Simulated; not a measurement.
# Na4Pb2Hg2, PBE: a self-consistent calculation at fixed positions

Program: an electronic-structure code (development build), plane waves with its own PAW datasets. The cell is a known structure type with other elements put in, then strained and with its atoms displaced. It was generated, and needn't be a real material.

## Input

Lengths are in Å, energies in eV and positions fractional. Keys for the starting density, mixing and convergence are left out.

```yaml
crystal:
  lattice:
    - [-6.016498, -0.003423, 0.061792]
    - [-0.05469, -4.053965, 5.102429]
    - [-0.05013, 3.93394, 5.008184]
  atoms:
    - { symbol: Na, position: [0.712223, 0.309686, 0.006061] }
    - { symbol: Na, position: [0.238568, 0.005953, 0.328615] }
    - { symbol: Na, position: [0.734252, 0.949856, 0.699509] }
    - { symbol: Na, position: [0.231827, 0.678865, 0.945103] }
    - { symbol: Pb, position: [0.745544, 0.772512, 0.240616] }
    - { symbol: Pb, position: [0.254564, 0.22428, 0.761998] }
    - { symbol: Hg, position: [0.002665, 0.505543, 0.499884] }
    - { symbol: Hg, position: [0.476956, 0.502338, 0.506733] }
kpoints:
  mp_grid: { grid: [3, 3, 3], shift: [0.0, 0.5, 0.0] }
magnetization:
  spin_polarized: false
scf:
  occupations: { method: fermi_dirac, width: 0.1462 }
  lower_state_search: "off"
hamiltonian:
  pseudopotentials: { kind: paw }
  xc: pbe
basis:
  ecutwfc: 420
```

## Result

- Free energy: -57385.5530 eV per cell, -7173.1941 eV per atom (its zero depends on the PAW datasets)
- Energy extrapolated to zero smearing: -57385.4895 eV per cell
- Valence electrons: 104
- k-points at the start of the run: 14
- Spin: not polarised

Electrons near each atom are the smooth valence density's integral over a sphere (radii in Å: Na 1.40, Pb 1.40, Hg 1.40). The spheres may overlap, only waves up to 11 Å⁻¹ are summed, and the values aren't ionic charges.

| Atom | Electrons |
|---|---|
| Na 1 | 8.20 |
| Na 2 | 8.20 |
| Na 3 | 8.21 |
| Na 4 | 8.19 |
| Pb 5 | 12.20 |
| Pb 6 | 12.25 |
| Hg 7 | 18.74 |
| Hg 8 | 18.77 |

Long-wave Fourier components of the smooth valence density, as its integral over the cell times exp(-iG·r), in electrons:

| h k l | d, Å | Re | Im |
|---|---|---|---|
| 0 1 0 | 6.340 | -22.6 | 2.90 |
| 0 0 1 | 6.195 | -24.4 | 3.71 |
| 1 0 0 | 6.016 | -1.69 | -3.01 |
| 0 1 1 | 5.053 | 38.2 | -3.59 |
| 1 1 0 | 4.394 | -9.41 | 5.00 |
| 1 0 1 | 4.342 | 8.30 | 2.35 |
| 1 -1 0 | 4.334 | 9.00 | 0.01 |
| 1 0 -1 | 4.290 | -10.6 | 5.33 |
| 0 1 -1 | 3.993 | 4.95 | -0.85 |
| 1 1 1 | 3.909 | 0.81 | 0.76 |
| 1 -1 -1 | 3.831 | -1.00 | -2.13 |
| 1 1 -1 | 3.328 | 23.4 | 1.86 |
| 1 -1 1 | 3.326 | -21.7 | -3.32 |
| 0 2 0 | 3.170 | 14.1 | 1.24 |

This state isn't known to be the ground state.
